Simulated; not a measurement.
# Tl2Ga2Se4, r2SCAN: a self-consistent calculation at fixed positions

Program: an electronic-structure code (development build), plane waves with its own PAW datasets. The cell is strained, with displaced atoms. It was generated, and needn't be a real material.

## Input

Lengths are in Å, energies in eV and positions fractional. Keys for the starting density, mixing and convergence are left out.

```yaml
crystal:
  lattice:
    - [0.027247, 0.076314, 6.472942]
    - [4.075264, -4.015547, 3.205683]
    - [4.017223, 3.984753, -3.17149]
  atoms:
    - { symbol: Tl, position: [0.268656, 0.984245, 0.017214], spin: 0.125 }
    - { symbol: Tl, position: [0.756928, 0.003285, 0.012897], spin: 0.125 }
    - { symbol: Ga, position: [0.729741, 0.515943, 0.500503], spin: 0.125 }
    - { symbol: Ga, position: [0.284568, 0.463302, 0.505652], spin: 0.125 }
    - { symbol: Se, position: [0.671414, 0.501066, 0.82084], spin: 0.125 }
    - { symbol: Se, position: [0.171743, 0.186229, 0.511238], spin: 0.125 }
    - { symbol: Se, position: [0.336246, 0.501646, 0.188935], spin: 0.125 }
    - { symbol: Se, position: [0.827572, 0.80334, 0.489566], spin: 0.125 }
kpoints:
  mp_grid: { grid: [4, 3, 3], shift: [0.0, 0.5, 0.5] }
magnetization:
  spin_polarized: true
scf:
  occupations: { method: fermi_dirac, width: 0.0268 }
hamiltonian:
  pseudopotentials: { kind: paw }
  xc: r2scan
basis:
  ecutwfc: 500
total_charge: -1.0
```

## Result

- Free energy: -52406.1868 eV per cell, -6550.7733 eV per atom (its zero depends on the PAW datasets)
- Energy extrapolated to zero smearing: -52406.1821 eV per cell
- Valence electrons: 117
- k-points at the start of the run: 19
- Spin: collinear, with every site's spin moment under 0.01 μB

Electrons near each atom are the smooth valence density's integral over a sphere (radii in Å: Tl 1.40, Ga 1.40, Se 1.40). The spheres may overlap, only waves up to 11 Å⁻¹ are summed, and the values aren't ionic charges.

| Atom | Electrons |
|---|---|
| Tl 1 | 11.21 |
| Tl 2 | 11.20 |
| Ga 3 | 12.35 |
| Ga 4 | 12.30 |
| Se 5 | 15.18 |
| Se 6 | 15.16 |
| Se 7 | 15.20 |
| Se 8 | 15.14 |

Long-wave Fourier components of the smooth valence density, as its integral over the cell times exp(-iG·r), in electrons:

| h k l | d, Å | Re | Im |
|---|---|---|---|
| 0 1 0 | 5.738 | -19.5 | -0.05 |
| 0 0 1 | 5.694 | -18.7 | -1.83 |
| 1 0 0 | 5.109 | -5.21 | 0.60 |
| 1 1 0 | 5.075 | -3.78 | -1.10 |
| 1 0 -1 | 5.033 | 4.81 | -0.06 |
| 1 1 -1 | 4.992 | 1.14 | 0.69 |
| 0 1 1 | 4.046 | 20.5 | 0.10 |
| 0 1 -1 | 4.037 | 16.8 | 3.44 |
| 2 1 -1 | 3.236 | 12.2 | 0.80 |
| 1 -1 0 | 3.186 | 38.4 | -1.37 |
| 1 0 1 | 3.181 | -29.0 | 1.14 |
| 1 1 1 | 3.175 | 38.1 | -0.92 |
| 1 -1 -1 | 3.169 | -42.7 | 0.98 |
| 1 2 0 | 3.161 | -28.4 | -0.73 |

This state isn't known to be the ground state.
